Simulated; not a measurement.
# Cd4F6Br2, a composed functional: a self-consistent calculation at fixed positions

Program: an electronic-structure code (development build), plane waves with its own PAW datasets. The cell is a known structure type with other elements put in, at an estimated volume. It was generated, and needn't be a real material.

## Input

Lengths are in Å, energies in eV and positions fractional. Keys for the starting density, mixing and convergence are left out.

```yaml
crystal:
  lattice:
    - [3.777454, 4.250279, 0.0]
    - [3.777454, -4.250279, 0.0]
    - [1.260024, 0.0, -6.933445]
  atoms:
    - { symbol: Cd, position: [0.147, 0.853, 0.0] }
    - { symbol: Cd, position: [0.853, 0.147, 0.5] }
    - { symbol: Cd, position: [0.651, 0.357, 0.92] }
    - { symbol: Cd, position: [0.357, 0.651, 0.42] }
    - { symbol: F, position: [0.168, 0.092, 0.685] }
    - { symbol: F, position: [0.092, 0.168, 0.185] }
    - { symbol: F, position: [0.042, 0.458, 0.995] }
    - { symbol: F, position: [0.458, 0.042, 0.495] }
    - { symbol: F, position: [0.418, 0.338, 0.21] }
    - { symbol: F, position: [0.338, 0.418, 0.71] }
    - { symbol: Br, position: [0.623, 0.875, 0.93] }
    - { symbol: Br, position: [0.875, 0.623, 0.43] }
kpoints:
  mp_grid: { grid: [3, 3, 3], shift: [0.5, 0.5, 0.5] }
magnetization:
  spin_polarized: false
scf:
  occupations: { method: fermi_dirac, width: 0.0655 }
  lower_state_search: "off"
hamiltonian:
  pseudopotentials: { kind: paw }
  xc:
    exchange: { pbe: { weight: 1.0, kappa: 0.676, mu: 0.2171 } }
    correlation: pbe
basis:
  ecutwfc: 420
```

## Result

- Free energy: -43400.3191 eV per cell, -3616.6933 eV per atom (its zero depends on the PAW datasets)
- Energy extrapolated to zero smearing: -43400.3188 eV per cell
- Valence electrons: 136
- k-points at the start of the run: 10
- Spin: not polarised

Electrons near each atom are the smooth valence density's integral over a sphere (radii in Å: Cd 1.40, F 0.96, Br 1.40). The spheres may overlap, only waves up to 11 Å⁻¹ are summed, and the values aren't ionic charges.

| Atom | Electrons |
|---|---|
| Cd 1 | 18.46 |
| Cd 2 | 18.46 |
| Cd 3 | 18.42 |
| Cd 4 | 18.42 |
| F 5 | 6.60 |
| F 6 | 6.60 |
| F 7 | 6.60 |
| F 8 | 6.60 |
| F 9 | 6.61 |
| F 10 | 6.61 |
| Br 11 | 6.07 |
| Br 12 | 6.07 |

Long-wave Fourier components of the smooth valence density, as its integral over the cell times exp(-iG·r), in electrons:

| h k l | d, Å | Re | Im |
|---|---|---|---|
| 0 1 0 | 5.596 | -0.46 | -13.7 |
| 1 0 0 | 5.596 | -0.46 | -13.7 |
| 0 1 1 | 4.673 | 1.31 | 4.00 |
| 1 0 1 | 4.673 | -1.31 | -4.00 |
| 1 -1 0 | 4.250 | -6.21 | 0.00 |
| 0 1 -1 | 4.093 | -15.3 | 0.00 |
| 1 0 -1 | 4.093 | 15.3 | 0.00 |
| 1 1 0 | 3.717 | 40.2 | -1.56 |
| 1 -1 1 | 3.624 | 9.75 | -40.1 |
| 1 -1 -1 | 3.624 | -9.75 | -40.1 |
| 0 0 2 | 3.467 | 42.6 | 16.5 |
| 0 1 2 | 3.142 | -3.40 | -3.57 |
| 1 0 2 | 3.142 | -3.40 | -3.57 |
| 0 2 0 | 2.798 | -4.82 | 0.21 |

This state isn't known to be the ground state.
